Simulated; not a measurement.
# Cu2AlC6N6, PBE: a self-consistent calculation at fixed positions

Program: an electronic-structure code (development build), plane waves with its own PAW datasets. The cell is a known structure type with other elements put in, then strained and with its atoms displaced. It was generated, and needn't be a real material.

## Input

Lengths are in Å, energies in eV and positions fractional. Keys for the starting density, mixing and convergence are left out.

```yaml
crystal:
  lattice:
    - [0.109831, 5.190438, 5.026383]
    - [5.130797, -0.111311, 5.247526]
    - [5.007295, 5.288079, 0.012191]
  atoms:
    - { symbol: Cu, position: [0.49976, 0.501618, 0.506875] }
    - { symbol: Cu, position: [0.253978, 0.246444, 0.235634] }
    - { symbol: Al, position: [0.986253, 0.99558, 0.017168] }
    - { symbol: C, position: [0.801082, 0.205385, 0.19804] }
    - { symbol: C, position: [0.834918, 0.176527, 0.807361] }
    - { symbol: C, position: [0.174286, 0.832649, 0.793407] }
    - { symbol: C, position: [0.208268, 0.80772, 0.194726] }
    - { symbol: C, position: [0.821657, 0.810012, 0.188396] }
    - { symbol: C, position: [0.187061, 0.200706, 0.81699] }
    - { symbol: "N", position: [0.66666, 0.313572, 0.310324] }
    - { symbol: "N", position: [0.66561, 0.312225, 0.700323] }
    - { symbol: "N", position: [0.316382, 0.671417, 0.696729] }
    - { symbol: "N", position: [0.297509, 0.688997, 0.313964] }
    - { symbol: "N", position: [0.697598, 0.691026, 0.318403] }
    - { symbol: "N", position: [0.308656, 0.33028, 0.68848] }
kpoints:
  mp_grid: { grid: [3, 3, 3], shift: [0.5, 0.0, 0.5] }
magnetization:
  spin_polarized: false
scf:
  occupations: { method: fermi_dirac }
  lower_state_search: "off"
hamiltonian:
  pseudopotentials: { kind: paw }
  xc: pbe
basis:
  ecutwfc: 420
```

## Result

- Free energy: -17580.7306 eV per cell, -1172.0487 eV per atom (its zero depends on the PAW datasets)
- Energy extrapolated to zero smearing: -17580.6117 eV per cell
- Valence electrons: 95
- k-points at the start of the run: 14
- Spin: not polarised

Electrons near each atom are the smooth valence density's integral over a sphere (radii in Å: Cu 1.40, Al 1.40, C 1.06, N 1.02). The spheres may overlap, only waves up to 11 Å⁻¹ are summed, and the values aren't ionic charges.

| Atom | Electrons |
|---|---|
| Cu 1 | 19.89 |
| Cu 2 | 17.69 |
| Al 3 | 3.65 |
| C 4 | 4.85 |
| C 5 | 3.69 |
| C 6 | 4.06 |
| C 7 | 4.77 |
| C 8 | 4.40 |
| C 9 | 4.11 |
| N 10 | 5.46 |
| N 11 | 4.73 |
| N 12 | 5.05 |
| N 13 | 5.42 |
| N 14 | 5.11 |
| N 15 | 5.09 |

Long-wave Fourier components of the smooth valence density, as its integral over the cell times exp(-iG·r), in electrons:

| h k l | d, Å | Re | Im |
|---|---|---|---|
| 0 1 0 | 6.114 | -18.5 | -17.3 |
| 1 1 1 | 5.947 | -19.9 | 17.5 |
| 0 0 1 | 5.914 | -16.7 | -16.4 |
| 1 0 0 | 5.772 | -18.6 | -17.9 |
| 1 0 1 | 5.292 | 21.3 | -1.35 |
| 1 1 0 | 5.124 | 21.3 | 1.93 |
| 0 1 1 | 5.010 | 21.0 | -3.89 |
| 0 1 -1 | 3.757 | 26.8 | -0.82 |
| 1 2 1 | 3.667 | 26.4 | 2.27 |
| 1 -1 0 | 3.640 | 27.8 | -0.82 |
| 1 1 2 | 3.636 | 24.6 | -0.37 |
| 2 1 1 | 3.610 | 26.3 | 2.64 |
| 1 0 -1 | 3.503 | 26.1 | -0.93 |
| 1 -1 1 | 3.216 | -14.6 | -12.6 |

This state isn't known to be the ground state.
